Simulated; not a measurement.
# TmSb2Os2, r2SCAN +U: a self-consistent calculation at fixed positions

Program: an electronic-structure code (development build), plane waves with its own PAW datasets. The cell is a slab in vacuum. It was generated, and needn't be a real material.

## Input

Lengths are in Å, energies in eV and positions fractional. Keys for the starting density, mixing and convergence are left out.

```yaml
crystal:
  lattice:
    - [4.707135, 0.0, 0.0]
    - [-2.456005, 5.86567, 0.0]
    - [0.0, 0.0, 13.341663]
  atoms:
    - { symbol: Tm, position: [0.953611, 0.993243, 0.033512], spin: 2.0 }
    - { symbol: Sb, position: [0.682095, 0.397692, 0.140449] }
    - { symbol: Sb, position: [0.463464, 0.016021, 0.215227] }
    - { symbol: Os, position: [0.838108, 0.798519, 0.275036], spin: 2.0 }
    - { symbol: Os, position: [0.314829, 0.591382, 0.141653], spin: 2.0 }
kpoints:
  mp_grid: { grid: [4, 3, 1], shift: [0.5, 0.5, 0.0] }
magnetization:
  spin_polarized: true
scf:
  occupations: { method: fermi_dirac }
  lower_state_search: full
hamiltonian:
  pseudopotentials: { kind: paw }
  xc: r2scan
  hubbard:
    projectors: all-electron-ortho-atomic
    sites: [{ species: Tm, l: f, u_eff: 4.74 }]
basis:
  ecutwfc: 500
```

## Result

- Free energy: -48708.4317 eV per cell, -9741.6863 eV per atom (its zero depends on the PAW datasets)
- Energy extrapolated to zero smearing: -48708.3689 eV per cell
- Valence electrons: 85
- k-points at the start of the run: 6
- Spin: collinear
- Total spin moment of the cell: about 1.8 μB

Electrons near each atom are the smooth valence density's integral over a sphere (radii in Å: Tm 1.40, Sb 1.40, Os 1.40). The spheres may overlap, only waves up to 11 Å⁻¹ are summed, and the values aren't ionic charges. The spin moments are the program's own, from other spheres that don't overlap.

| Atom | Electrons | Spin moment, μB |
|---|---|---|
| Tm 1 | 20.78 | -1.04 |
| Sb 2 | 13.41 | -0.01 |
| Sb 3 | 13.32 | -0.02 |
| Os 4 | 14.40 | 1.86 |
| Os 5 | 14.70 | 0.45 |

Eigenvalues of the Hubbard occupation matrices (spin up; spin down):

- Tm 1 4f: 0.00 0.99 0.99 0.99 1.00 1.00 1.00; 1.00 1.00 1.00 1.00 1.00 1.00 1.00

Long-wave Fourier components of the smooth valence density, as its integral over the cell times exp(-iG·r), in electrons:

| h k l | d, Å | Re | Im |
|---|---|---|---|
| 0 0 1 | 13.342 | 41.5 | -57.6 |
| 0 0 2 | 6.671 | -11.9 | -36.8 |
| 0 1 0 | 5.866 | 15.1 | 12.4 |
| 0 1 1 | 5.370 | 19.2 | -5.30 |
| 0 1 -1 | 5.370 | -3.35 | 2.41 |
| 0 0 3 | 4.447 | -7.19 | -2.38 |
| 0 1 2 | 4.405 | 3.27 | -1.82 |
| 0 1 -2 | 4.405 | 10.9 | -16.6 |
| 1 -1 0 | 4.395 | 14.6 | -0.95 |
| 1 0 0 | 4.342 | 3.52 | 12.0 |
| 1 -1 1 | 4.174 | 6.06 | 3.17 |
| 1 -1 -1 | 4.174 | 15.2 | 6.13 |
| 1 0 1 | 4.129 | 15.7 | 10.5 |
| 1 0 -1 | 4.129 | 0.16 | -5.22 |

This state isn't known to be the ground state. An open f shell has many self-consistent states, and a run often ends in a higher one.
